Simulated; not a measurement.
# IAs4O6K, r2SCAN: a self-consistent calculation at fixed positions

Program: an electronic-structure code (development build), plane waves with its own PAW datasets. The cell matches entry 1539001 of the Crystallography Open Database, at 1.019 times its volume per atom.

## Input

Lengths are in Å, energies in eV and positions fractional. Keys for the starting density, mixing and convergence are left out.

```yaml
crystal:
  lattice:
    - [2.657478, 4.602886, 0.0]
    - [-2.657478, 4.602886, 0.0]
    - [0.0, 0.0, 9.227955]
  atoms:
    - { symbol: I, position: [0.0, 0.0, 0.0] }
    - { symbol: As, position: [0.3333, 0.3334, 0.21503] }
    - { symbol: As, position: [0.6666, 0.6667, 0.21503] }
    - { symbol: As, position: [0.3333, 0.3334, 0.78497] }
    - { symbol: As, position: [0.6667, 0.6667, 0.78497] }
    - { symbol: O, position: [0.5, 0.5, 0.3209] }
    - { symbol: O, position: [0.5, 0.0, 0.3209] }
    - { symbol: O, position: [0.0, 0.5, 0.3209] }
    - { symbol: O, position: [0.0, 0.5, 0.6791] }
    - { symbol: O, position: [0.5, 0.0, 0.6791] }
    - { symbol: O, position: [0.5, 0.5, 0.6791] }
    - { symbol: K, position: [0.0, 0.0, 0.5] }
kpoints:
  mp_grid: { grid: [4, 4, 2], shift: [0.0, 0.0, 0.0] }
magnetization:
  spin_polarized: false
scf:
  occupations: { method: fermi_dirac }
  lower_state_search: "off"
hamiltonian:
  pseudopotentials: { kind: paw }
  xc: r2scan
basis:
  ecutwfc: 500
```

## Result

- Free energy: -31941.1479 eV per cell, -2661.7623 eV per atom (its zero depends on the PAW datasets)
- Energy extrapolated to zero smearing: -31941.1479 eV per cell
- Valence electrons: 122
- k-points at the start of the run: 14
- Spin: not polarised

Electrons near each atom are the smooth valence density's integral over a sphere (radii in Å: I 1.40, As 1.40, O 0.95, K 1.40). The spheres may overlap, only waves up to 11 Å⁻¹ are summed, and the values aren't ionic charges.

| Atom | Electrons |
|---|---|
| I 1 | 15.13 |
| As 2 | 14.93 |
| As 3 | 14.93 |
| As 4 | 14.93 |
| As 5 | 14.93 |
| O 6 | 5.79 |
| O 7 | 5.79 |
| O 8 | 5.79 |
| O 9 | 5.79 |
| O 10 | 5.79 |
| O 11 | 5.79 |
| K 12 | 7.77 |

Long-wave Fourier components of the smooth valence density, as the integral over the cell of the density times exp(-iG·r), in electrons:

| h k l | d, Å | Re | Im |
|---|---|---|---|
| 0 0 1 | 9.228 | 4.96 | 0.00 |
| 0 0 2 | 4.614 | -43.5 | 0.00 |
| 0 1 0 | 4.603 | -14.9 | 0.01 |
| 1 1 0 | 4.603 | -14.9 | 0.00 |
| 1 0 0 | 4.603 | -14.9 | 0.00 |
| 0 1 1 | 4.119 | 5.60 | 0.00 |
| 0 1 -1 | 4.119 | 5.60 | 0.00 |
| 1 1 1 | 4.119 | 5.60 | -0.01 |
| 1 1 -1 | 4.119 | 5.60 | 0.01 |
| 1 0 1 | 4.119 | 5.60 | 0.01 |
| 1 0 -1 | 4.119 | 5.60 | -0.01 |
| 0 1 2 | 3.259 | 40.7 | -0.01 |
| 0 1 -2 | 3.259 | 40.7 | -0.01 |
| 1 1 2 | 3.259 | 40.7 | -0.01 |

This state isn't known to be the ground state.
